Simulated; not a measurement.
# Zn2O2HgP2, r2SCAN: a self-consistent calculation at fixed positions

Program: an electronic-structure code (development build), plane waves with its own PAW datasets. The cell is a known structure type with other elements put in, at an estimated volume. It was generated, and needn't be a real material.

## Input

Lengths are in Å, energies in eV and positions fractional. Keys for the starting density, mixing and convergence are left out.

```yaml
crystal:
  lattice:
    - [2.555034, 4.425447, 0.0]
    - [-2.555034, 4.425447, 0.0]
    - [0.0, 0.0, 7.566451]
  atoms:
    - { symbol: Zn, position: [0.6667, 0.6666, 0.7] }
    - { symbol: Zn, position: [0.3333, 0.3334, 0.3] }
    - { symbol: O, position: [0.6667, 0.6666, 0.45] }
    - { symbol: O, position: [0.3333, 0.3334, 0.55] }
    - { symbol: Hg, position: [0.0, 0.0, 0.0] }
    - { symbol: P, position: [0.6667, 0.6666, 0.25] }
    - { symbol: P, position: [0.3333, 0.3334, 0.75] }
kpoints:
  mp_grid: { grid: [4, 4, 3], shift: [0.0, 0.0, 0.5] }
magnetization:
  spin_polarized: false
scf:
  occupations: { method: fermi_dirac }
  lower_state_search: "off"
hamiltonian:
  pseudopotentials: { kind: paw }
  xc: r2scan
basis:
  ecutwfc: 500
```

## Result

- Free energy: -23130.3709 eV per cell, -3304.3387 eV per atom (its zero depends on the PAW datasets)
- Energy extrapolated to zero smearing: -23130.3211 eV per cell
- Valence electrons: 66
- k-points at the start of the run: 17
- Spin: not polarised

Electrons near each atom are the smooth valence density's integral over a sphere (radii in Å: Zn 1.40, O 0.95, Hg 1.40, P 1.39). The spheres may overlap, only waves up to 11 Å⁻¹ are summed, and the values aren't ionic charges.

| Atom | Electrons |
|---|---|
| Zn 1 | 11.09 |
| Zn 2 | 11.09 |
| O 3 | 5.91 |
| O 4 | 5.91 |
| Hg 5 | 18.44 |
| P 6 | 5.45 |
| P 7 | 5.45 |

Long-wave Fourier components of the smooth valence density, as its integral over the cell times exp(-iG·r), in electrons:

| h k l | d, Å | Re | Im |
|---|---|---|---|
| 0 0 1 | 7.566 | 0.73 | 0.00 |
| 0 1 0 | 4.425 | -2.27 | 0.00 |
| 1 0 0 | 4.425 | -2.25 | 0.00 |
| 1 1 0 | 4.425 | -2.25 | 0.00 |
| 0 1 1 | 3.820 | 14.0 | 0.00 |
| 0 1 -1 | 3.820 | 30.9 | 0.00 |
| 1 0 1 | 3.820 | 13.9 | 0.00 |
| 1 0 -1 | 3.820 | 30.9 | 0.00 |
| 1 1 1 | 3.820 | 30.9 | 0.00 |
| 1 1 -1 | 3.820 | 13.9 | 0.00 |
| 0 0 2 | 3.783 | 2.64 | 0.00 |
| 0 1 2 | 2.876 | 20.6 | 0.00 |
| 0 1 -2 | 2.876 | 12.8 | 0.00 |
| 1 0 2 | 2.876 | 20.6 | 0.00 |

This state isn't known to be the ground state.
